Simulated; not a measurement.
# Mg2NaAs2, a composed functional: a self-consistent calculation at fixed positions

Program: an electronic-structure code (development build), plane waves with its own PAW datasets. The cell is a crystal's, with a point defect. It was generated, and needn't be a real material.

## Input

Lengths are in Å, energies in eV and positions fractional. Keys for the starting density, mixing and convergence are left out.

```yaml
crystal:
  lattice:
    - [4.287752, 0.00033, 0.014579]
    - [0.00033, 4.367238, -0.047577]
    - [0.023533, -0.076798, 6.813507]
  atoms:
    - { symbol: Mg, position: [0.016496, 0.975424, 0.002936] }
    - { symbol: Mg, position: [0.475572, 0.562857, 0.013849] }
    - { symbol: Na, position: [0.991846, 0.510705, 0.33652] }
    - { symbol: As, position: [0.496088, 0.015813, 0.251178] }
    - { symbol: As, position: [0.929193, 0.514303, 0.786891] }
kpoints:
  mp_grid: { grid: [3, 3, 2], shift: [0, 0, 0] }
magnetization:
  spin_polarized: false
scf:
  occupations: { method: cold, width: 0.1023 }
hamiltonian:
  pseudopotentials: { kind: paw }
  xc: { preset: r2scan0, exx: 0.109 }
basis:
  ecutwfc: 500
```

## Result

The hybrid ran on the mesh above. Its free energy and density were then corrected to a 4×4×3 mesh, by adding the change that an r2SCAN run showed between the two meshes.

- Free energy: -15071.0810 eV per cell, -3014.2162 eV per atom (its zero depends on the PAW datasets)
- Valence electrons: 59
- k-points at the start of the run: 10
- Spin: not polarised

Electrons near each atom are the smooth valence density's integral over a sphere (radii in Å: Mg 1.40, Na 1.40, As 1.40). The spheres may overlap, only waves up to 11 Å⁻¹ are summed, and the values aren't ionic charges.

| Atom | Electrons |
|---|---|
| Mg 1 | 9.08 |
| Mg 2 | 9.13 |
| Na 3 | 8.26 |
| As 4 | 14.07 |
| As 5 | 14.05 |

Long-wave Fourier components of the smooth valence density, as its integral over the cell times exp(-iG·r), in electrons:

| h k l | d, Å | Re | Im |
|---|---|---|---|
| 0 0 1 | 6.812 | 16.9 | -8.35 |
| 0 1 0 | 4.366 | -6.94 | 4.81 |
| 1 0 0 | 4.288 | 6.30 | 3.27 |
| 0 1 -1 | 3.714 | 2.91 | 20.1 |
| 1 0 1 | 3.640 | -5.96 | 14.7 |
| 0 1 1 | 3.640 | 0.06 | -11.5 |
| 1 0 -1 | 3.618 | 3.71 | -16.7 |
| 0 0 2 | 3.406 | -9.09 | 9.53 |
| 1 1 0 | 3.060 | -12.4 | -4.01 |
| 1 -1 0 | 3.059 | -12.6 | -5.38 |
| 1 -1 1 | 2.812 | 17.1 | 7.39 |
| 1 1 -1 | 2.802 | 10.9 | -7.75 |
| 1 1 1 | 2.780 | 18.6 | 3.50 |
| 1 -1 -1 | 2.769 | 10.6 | -5.24 |

This state isn't known to be the ground state.
